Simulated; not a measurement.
# Cd3Nb, a composed functional: a self-consistent calculation at fixed positions

Program: an electronic-structure code (development build), plane waves with its own PAW datasets. The cell is a crystal's, with a point defect. It was generated, and needn't be a real material.

## Input

Lengths are in Å, energies in eV and positions fractional. Keys for the starting density, mixing and convergence are left out.

```yaml
crystal:
  lattice:
    - [4.243123, 0.000836, 0.009839]
    - [0.000836, 4.240377, -0.00581]
    - [0.009839, -0.00581, 4.308521]
  atoms:
    - { symbol: Cd, position: [0.004764, 0.465985, 0.471886] }
    - { symbol: Cd, position: [0.520475, 0.032242, 0.473395] }
    - { symbol: Nb, position: [0.591585, 0.571056, 0.91774] }
    - { symbol: Cd, position: [0.987415, 0.997603, 0.029403] }
kpoints:
  mp_grid: { grid: [4, 4, 4], shift: [0.0, 0.5, 0.0] }
magnetization:
  spin_polarized: false
scf:
  occupations: { method: fermi_dirac, width: 0.0188 }
  lower_state_search: "off"
hamiltonian:
  pseudopotentials: { kind: paw }
  xc: { exchange: { rpbe: 0.41, pbe: 0.59 }, correlation: pbe }
basis:
  ecutwfc: 420
```

## Result

- Free energy: -29326.3141 eV per cell, -7331.5785 eV per atom (its zero depends on the PAW datasets)
- Energy extrapolated to zero smearing: -29326.3128 eV per cell
- Valence electrons: 73
- k-points at the start of the run: 32
- Spin: not polarised

Electrons near each atom are the smooth valence density's integral over a sphere (radii in Å: Cd 1.40, Nb 1.40). The spheres may overlap, only waves up to 11 Å⁻¹ are summed, and the values aren't ionic charges.

| Atom | Electrons |
|---|---|
| Cd 1 | 18.99 |
| Cd 2 | 18.96 |
| Nb 3 | 11.30 |
| Cd 4 | 19.03 |

Long-wave Fourier components of the smooth valence density, as the integral over the cell of the density times exp(-iG·r), in electrons:

| h k l | d, Å | Re | Im |
|---|---|---|---|
| 0 0 1 | 4.309 | -7.98 | -3.93 |
| 1 0 0 | 4.243 | 8.52 | 7.89 |
| 0 1 0 | 4.240 | 7.89 | -2.44 |
| 1 0 1 | 3.030 | 6.84 | -2.47 |
| 0 1 -1 | 3.026 | 10.3 | 13.7 |
| 0 1 1 | 3.018 | 5.57 | 2.87 |
| 1 0 -1 | 3.016 | 9.70 | 8.36 |
| 1 1 0 | 3.000 | -9.14 | -2.55 |
| 1 -1 0 | 2.999 | -6.40 | 2.23 |
| 1 -1 1 | 2.467 | 39.0 | 2.56 |
| 1 1 1 | 2.463 | 38.1 | -1.38 |
| 1 1 -1 | 2.460 | 32.7 | -7.40 |
| 1 -1 -1 | 2.455 | 37.1 | -6.05 |
| 0 0 2 | 2.154 | 30.4 | 6.76 |

This state isn't known to be the ground state.
